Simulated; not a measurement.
# K3PbF6, r2SCAN: a self-consistent calculation at fixed positions

Program: an electronic-structure code (development build), plane waves with its own PAW datasets. The cell is a known structure type with other elements put in, at an estimated volume, with no exact symmetry. It was generated, and needn't be a real material.

## Input

Lengths are in Å, energies in eV and positions fractional. Keys for the starting density, mixing and convergence are left out.

```yaml
crystal:
  lattice:
    - [0.09965956, 4.67403461, 4.60518293]
    - [4.49214587, 0.11378452, 4.59105797]
    - [4.67750896, 4.84527173, -0.07157857]
  atoms:
    - { symbol: K, position: [0.743704, 0.754281, 0.75809] }
    - { symbol: K, position: [0.24893, 0.25447, 0.242989] }
    - { symbol: K, position: [0.002713, 0.991128, 0.003941] }
    - { symbol: Pb, position: [0.508318, 0.49314, 0.502201] }
    - { symbol: F, position: [0.31317, 0.690771, 0.691081] }
    - { symbol: F, position: [0.679858, 0.306444, 0.695187] }
    - { symbol: F, position: [0.689555, 0.304647, 0.306172] }
    - { symbol: F, position: [0.308195, 0.688087, 0.308156] }
    - { symbol: F, position: [0.693112, 0.691783, 0.309217] }
    - { symbol: F, position: [0.310781, 0.305466, 0.685854] }
kpoints:
  mp_grid: { grid: [4, 4, 3], shift: [0.0, 0.0, 0.0] }
magnetization:
  spin_polarized: false
scf:
  occupations: { method: methfessel_paxton, width: 0.1183 }
  lower_state_search: "off"
hamiltonian:
  pseudopotentials: { kind: paw }
  xc: r2scan
basis:
  ecutwfc: 500
```

## Result

- Free energy: -21402.7671 eV per cell, -2140.2767 eV per atom (its zero depends on the PAW datasets)
- Energy extrapolated to zero smearing: -21402.7662 eV per cell
- Valence electrons: 83
- k-points at the start of the run: 26
- Spin: not polarised

Electrons near each atom are the smooth valence density's integral over a sphere (radii in Å: K 1.40, Pb 1.40, F 0.96). The spheres may overlap, only waves up to 11 Å⁻¹ are summed, and the values aren't ionic charges.

| Atom | Electrons |
|---|---|
| K 1 | 7.79 |
| K 2 | 7.79 |
| K 3 | 7.82 |
| Pb 4 | 15.40 |
| F 5 | 6.94 |
| F 6 | 6.97 |
| F 7 | 6.94 |
| F 8 | 6.86 |
| F 9 | 6.92 |
| F 10 | 6.91 |

Long-wave Fourier components of the smooth valence density, as its integral over the cell times exp(-iG·r), in electrons:

| h k l | d, Å | Re | Im |
|---|---|---|---|
| 0 0 1 | 5.502 | -17.4 | -0.12 |
| 1 1 1 | 5.389 | -17.8 | -0.02 |
| 1 0 0 | 5.237 | -18.8 | 0.30 |
| 0 1 0 | 5.213 | -17.7 | -0.23 |
| 1 0 1 | 4.696 | 20.0 | -1.40 |
| 1 1 0 | 4.633 | 19.6 | 1.04 |
| 0 1 1 | 4.528 | 19.5 | 1.08 |
| 1 1 2 | 3.365 | 18.8 | -0.65 |
| 0 1 -1 | 3.317 | 18.8 | 0.51 |
| 2 1 1 | 3.279 | 18.9 | -1.04 |
| 1 0 -1 | 3.268 | 18.8 | 0.96 |
| 1 2 1 | 3.209 | 17.6 | 0.42 |
| 1 -1 0 | 3.164 | 18.4 | -0.80 |
| 1 0 2 | 2.883 | -1.17 | 0.29 |

This state isn't known to be the ground state.
